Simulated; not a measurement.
# Si2Se2Zr2, PBE +U: a self-consistent calculation at fixed positions

Program: an electronic-structure code (development build), plane waves with its own PAW datasets. The cell is strained, with displaced atoms. It was generated, and needn't be a real material.

## Input

Lengths are in Å, energies in eV and positions fractional. Keys for the starting density, mixing and convergence are left out.

```yaml
crystal:
  lattice:
    - [3.588008, 0.043064, 0.003407]
    - [0.043064, 3.642783, 0.0102]
    - [0.007859, 0.023529, 8.357625]
  atoms:
    - { symbol: Si, position: [0.056453, 0.016928, 0.02319] }
    - { symbol: Si, position: [0.486113, 0.441104, 0.984658] }
    - { symbol: Se, position: [0.47058, 0.980313, 0.607695] }
    - { symbol: Se, position: [0.037325, 0.49273, 0.349095] }
    - { symbol: Zr, position: [0.519286, 0.038025, 0.246851] }
    - { symbol: Zr, position: [0.01259, 0.481639, 0.740945] }
kpoints:
  mp_grid: { grid: [5, 5, 2], shift: [0.0, 0.0, 0.0] }
magnetization:
  spin_polarized: false
scf:
  occupations: { method: fermi_dirac }
  lower_state_search: "off"
hamiltonian:
  pseudopotentials: { kind: paw }
  xc: pbe
  hubbard:
    projectors: all-electron-ortho-atomic
    sites: [{ species: Zr, l: d, u_eff: 3.9 }]
basis:
  ecutwfc: 420
```

## Result

- Free energy: -20574.4116 eV per cell, -3429.0686 eV per atom (its zero depends on the PAW datasets)
- Energy extrapolated to zero smearing: -20574.3867 eV per cell
- Valence electrons: 64
- k-points at the start of the run: 26
- Spin: not polarised

Electrons near each atom are the smooth valence density's integral over a sphere (radii in Å: Si 1.40, Se 1.40, Zr 1.40). The spheres may overlap, only waves up to 11 Å⁻¹ are summed, and the values aren't ionic charges.

| Atom | Electrons |
|---|---|
| Si 1 | 3.76 |
| Si 2 | 3.72 |
| Se 3 | 15.22 |
| Se 4 | 15.31 |
| Zr 5 | 10.24 |
| Zr 6 | 9.98 |

Eigenvalues of the Hubbard occupation matrices (for one spin):

- Zr 5 4d: 0.25 0.27 0.29 0.36 0.40
- Zr 6 4d: 0.23 0.25 0.30 0.32 0.38

Long-wave Fourier components of the smooth valence density, as the integral over the cell of the density times exp(-iG·r), in electrons:

| h k l | d, Å | Re | Im |
|---|---|---|---|
| 0 0 1 | 8.357 | -14.1 | -3.01 |
| 0 0 2 | 4.179 | -13.2 | -1.81 |
| 0 1 0 | 3.642 | -0.08 | -2.46 |
| 1 0 0 | 3.587 | -0.27 | -5.54 |
| 0 1 1 | 3.346 | -3.79 | 1.85 |
| 0 1 -1 | 3.332 | 0.51 | -4.92 |
| 1 0 1 | 3.299 | 2.10 | -1.05 |
| 1 0 -1 | 3.294 | 1.30 | 6.33 |
| 0 0 3 | 2.786 | 16.5 | 6.21 |
| 0 1 2 | 2.753 | 7.19 | -18.0 |
| 0 1 -2 | 2.738 | 3.98 | 21.7 |
| 1 0 2 | 2.724 | -5.05 | 18.4 |
| 1 0 -2 | 2.720 | -5.67 | -18.8 |
| 1 1 0 | 2.587 | -27.2 | 0.41 |

This state isn't known to be the ground state.
